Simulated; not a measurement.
# AsBaPt2Se4, r2SCANh: a self-consistent calculation at fixed positions

Program: an electronic-structure code (development build), plane waves with its own PAW datasets. The cell is a known structure type with other elements put in, then strained and with its atoms displaced. It was generated, and needn't be a real material.

## Input

Lengths are in Å, energies in eV and positions fractional. Keys for the starting density, mixing and convergence are left out.

```yaml
crystal:
  lattice:
    - [-3.540265, 3.643189, 4.145083]
    - [3.541206, -3.643966, 4.146572]
    - [3.54023, 3.643932, -4.145767]
  atoms:
    - { symbol: As, position: [0.513872, 0.464797, 0.995902] }
    - { symbol: Ba, position: [0.998615, 0.950408, 0.002969] }
    - { symbol: Pt, position: [0.697352, 0.22317, 0.485688] }
    - { symbol: Pt, position: [0.333657, 0.798456, 0.510146] }
    - { symbol: Se, position: [0.866749, 0.861494, 0.405868] }
    - { symbol: Se, position: [0.513239, 0.435576, 0.600934] }
    - { symbol: Se, position: [0.125493, 0.540888, 0.001339] }
    - { symbol: Se, position: [0.528005, 0.139985, 0.015337] }
kpoints:
  mp_grid: { grid: [2, 2, 2], shift: [0, 0, 0] }
magnetization:
  spin_polarized: false
scf:
  occupations: { method: fermi_dirac }
hamiltonian:
  pseudopotentials: { kind: paw }
  xc: r2scanh
basis:
  ecutwfc: 500
```

## Result

The hybrid ran on the mesh above. Its free energy and density were then corrected to a 4×4×4 mesh, by adding the change that an r2SCAN run showed between the two meshes.

- Free energy: -57813.0641 eV per cell, -7226.6330 eV per atom (its zero depends on the PAW datasets)
- Valence electrons: 125
- k-points at the start of the run: 8
- Spin: not polarised

Electrons near each atom are the smooth valence density's integral over a sphere (radii in Å: As 1.40, Ba 1.40, Pt 1.40, Se 1.40). The spheres may overlap, only waves up to 11 Å⁻¹ are summed, and the values aren't ionic charges.

| Atom | Electrons |
|---|---|
| As 1 | 14.08 |
| Ba 2 | 7.34 |
| Pt 3 | 17.16 |
| Pt 4 | 16.76 |
| Se 5 | 14.95 |
| Se 6 | 15.50 |
| Se 7 | 14.98 |
| Se 8 | 15.22 |

Long-wave Fourier components of the smooth valence density, as its integral over the cell times exp(-iG·r), in electrons:

| h k l | d, Å | Re | Im |
|---|---|---|---|
| 0 1 -1 | 5.474 | -21.2 | 1.86 |
| 1 0 0 | 5.473 | -27.2 | 6.43 |
| 0 1 0 | 5.386 | -7.48 | -3.13 |
| 1 0 -1 | 5.384 | -1.17 | -4.31 |
| 1 -1 0 | 5.079 | -7.68 | -13.7 |
| 0 0 1 | 5.079 | -5.90 | -1.14 |
| 1 1 -1 | 4.146 | -32.5 | 6.64 |
| 1 -1 1 | 3.644 | 3.55 | -1.07 |
| 1 -1 -1 | 3.541 | -0.86 | -3.18 |
| 0 2 -1 | 3.212 | 36.2 | -35.1 |
| 1 1 0 | 3.212 | 29.6 | 34.1 |
| 1 1 -2 | 3.212 | 30.0 | 33.7 |
| 2 0 -1 | 3.211 | 25.5 | -34.6 |
| 1 -2 1 | 3.018 | -7.16 | -18.8 |

This state isn't known to be the ground state.
